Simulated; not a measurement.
# O3DyCr, PBE: a self-consistent calculation at fixed positions

Program: an electronic-structure code (development build), plane waves with its own PAW datasets. The cell is a known structure type with other elements put in, then strained and with its atoms displaced. It was generated, and needn't be a real material.

## Input

Lengths are in Å, energies in eV and positions fractional. Keys for the starting density, mixing and convergence are left out.

```yaml
crystal:
  lattice:
    - [3.908749, 0.050324, -0.003347]
    - [0.050324, 3.925944, -0.019935]
    - [-0.003347, -0.019935, 3.665897]
  atoms:
    - { symbol: O, position: [0.472259, 0.511987, 0.984065] }
    - { symbol: O, position: [0.98359, 0.494992, 0.501605] }
    - { symbol: O, position: [0.518022, 0.996633, 0.506476] }
    - { symbol: Dy, position: [0.952081, 0.934905, 0.991199] }
    - { symbol: Cr, position: [0.517993, 0.502766, 0.46383] }
kpoints:
  mp_grid: { grid: [5, 5, 5], shift: [0.5, 0.0, 0.5] }
magnetization:
  spin_polarized: false
scf:
  occupations: { method: fermi_dirac }
  lower_state_search: "off"
hamiltonian:
  pseudopotentials: { kind: paw }
  xc: pbe
basis:
  ecutwfc: 420
```

## Result

- Free energy: -15686.1148 eV per cell, -3137.2230 eV per atom (its zero depends on the PAW datasets)
- Energy extrapolated to zero smearing: -15685.6942 eV per cell
- Valence electrons: 52
- k-points at the start of the run: 63
- Spin: not polarised

Electrons near each atom are the smooth valence density's integral over a sphere (radii in Å: O 0.95, Dy 1.40, Cr 1.40). The spheres may overlap, only waves up to 11 Å⁻¹ are summed, and the values aren't ionic charges.

| Atom | Electrons |
|---|---|
| O 1 | 5.77 |
| O 2 | 5.71 |
| O 3 | 5.69 |
| Dy 4 | 17.84 |
| Cr 5 | 14.92 |

Long-wave Fourier components of the smooth valence density, as the integral over the cell of the density times exp(-iG·r), in electrons:

| h k l | d, Å | Re | Im |
|---|---|---|---|
| 0 1 0 | 3.925 | -2.16 | 6.46 |
| 1 0 0 | 3.908 | -1.51 | 5.86 |
| 0 0 1 | 3.666 | -0.83 | -0.81 |
| 1 1 0 | 2.805 | 13.7 | 6.99 |
| 1 -1 0 | 2.734 | 16.1 | -0.82 |
| 0 1 -1 | 2.693 | 15.2 | 2.61 |
| 1 0 -1 | 2.676 | 15.2 | -1.12 |
| 1 0 1 | 2.671 | 15.4 | 2.90 |
| 0 1 1 | 2.665 | 14.6 | 7.08 |
| 1 1 -1 | 2.237 | 11.4 | 8.97 |
| 1 1 1 | 2.219 | 10.0 | 6.74 |
| 1 -1 1 | 2.198 | 12.5 | -0.69 |
| 1 -1 -1 | 2.185 | 12.8 | 1.22 |
| 0 2 0 | 1.962 | 21.0 | 5.82 |

This state isn't known to be the ground state. Spin polarisation was switched off, and a magnetic state may lie much lower.
